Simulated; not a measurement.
# Co8U4, PBE: a self-consistent calculation at fixed positions

Program: an electronic-structure code (development build), plane waves with its own PAW datasets. The cell matches entry 1525004 of the Crystallography Open Database, at 1.004 times its volume per atom.

## Input

Lengths are in Å, energies in eV and positions fractional. Keys for the starting density, mixing and convergence are left out.

```yaml
crystal:
  lattice:
    - [3.49429486, 3.49429486, 6.98858972]
    - [6.98858972, 3.49429486, 3.49429486]
    - [3.49429486, 6.98858972, 3.49429486]
  atoms:
    - { symbol: Co, position: [0.3125, 0.3125, 0.3125] }
    - { symbol: Co, position: [0.8125, 0.8125, 0.8125] }
    - { symbol: Co, position: [0.0625, 0.5625, 0.0625] }
    - { symbol: Co, position: [0.5625, 0.0625, 0.5625] }
    - { symbol: Co, position: [0.0625, 0.5625, 0.5625] }
    - { symbol: Co, position: [0.5625, 0.0625, 0.0625] }
    - { symbol: Co, position: [0.0625, 0.0625, 0.5625] }
    - { symbol: Co, position: [0.5625, 0.5625, 0.0625] }
    - { symbol: U, position: [0.0, 0.0, 0.0] }
    - { symbol: U, position: [0.5, 0.5, 0.5] }
    - { symbol: U, position: [0.125, 0.125, 0.125] }
    - { symbol: U, position: [0.625, 0.625, 0.625] }
kpoints:
  mp_grid: { grid: [4, 4, 4], shift: [0.5, 0.5, 0.5] }
magnetization:
  spin_polarized: true
scf:
  occupations: { method: fermi_dirac }
hamiltonian:
  pseudopotentials: { kind: paw }
  xc: pbe
basis:
  ecutwfc: 420
```

## Result

- Free energy: -97374.4636 eV per cell, -8114.5386 eV per atom (its zero depends on the PAW datasets)
- Energy extrapolated to zero smearing: -97374.1509 eV per cell
- Valence electrons: 192
- k-points at the start of the run: 10
- Spin: collinear
- Total spin moment of the cell: about 2.7 μB

Electrons near each atom are the smooth valence density's integral over a sphere (radii in Å: Co 1.39, U 1.40). The spheres may overlap, only waves up to 11 Å⁻¹ are summed, and the values aren't ionic charges. The spin moments are the program's own, from other spheres that don't overlap.

| Atom | Electrons | Spin moment, μB |
|---|---|---|
| Co 1 | 17.16 | -0.19 |
| Co 2 | 17.16 | -0.19 |
| Co 3 | 17.16 | -0.19 |
| Co 4 | 17.16 | -0.19 |
| Co 5 | 17.16 | -0.19 |
| Co 6 | 17.16 | -0.19 |
| Co 7 | 17.16 | -0.19 |
| Co 8 | 17.16 | -0.19 |
| U 9 | 11.10 | 0.89 |
| U 10 | 11.10 | 0.89 |
| U 11 | 11.10 | 0.89 |
| U 12 | 11.10 | 0.89 |

Long-wave Fourier components of the smooth valence density, as the integral over the cell of the density times exp(-iG·r), in electrons:

| h k l | d, Å | Re | Im |
|---|---|---|---|
| 1 1 0 | 4.035 | -24.1 | 24.1 |
| 2 2 2 | 4.035 | -24.1 | -24.1 |
| 0 1 1 | 4.035 | -24.1 | 24.1 |
| 1 0 1 | 4.035 | -24.1 | 24.1 |
| 3 2 3 | 2.471 | 14.5 | 0.00 |
| 3 3 2 | 2.471 | 14.5 | 0.00 |
| 0 1 -1 | 2.471 | 14.5 | 0.00 |
| 1 0 -1 | 2.471 | 14.5 | 0.00 |
| 2 3 3 | 2.471 | 14.5 | 0.00 |
| 1 -1 0 | 2.471 | 14.5 | 0.00 |
| 3 2 1 | 2.107 | 32.8 | 32.8 |
| 3 4 3 | 2.107 | 32.8 | -32.8 |
| 2 3 1 | 2.107 | 32.8 | 32.8 |
| 3 1 2 | 2.107 | 32.8 | 32.8 |

This state isn't known to be the ground state. An open f shell has many self-consistent states, and a run often ends in a higher one.
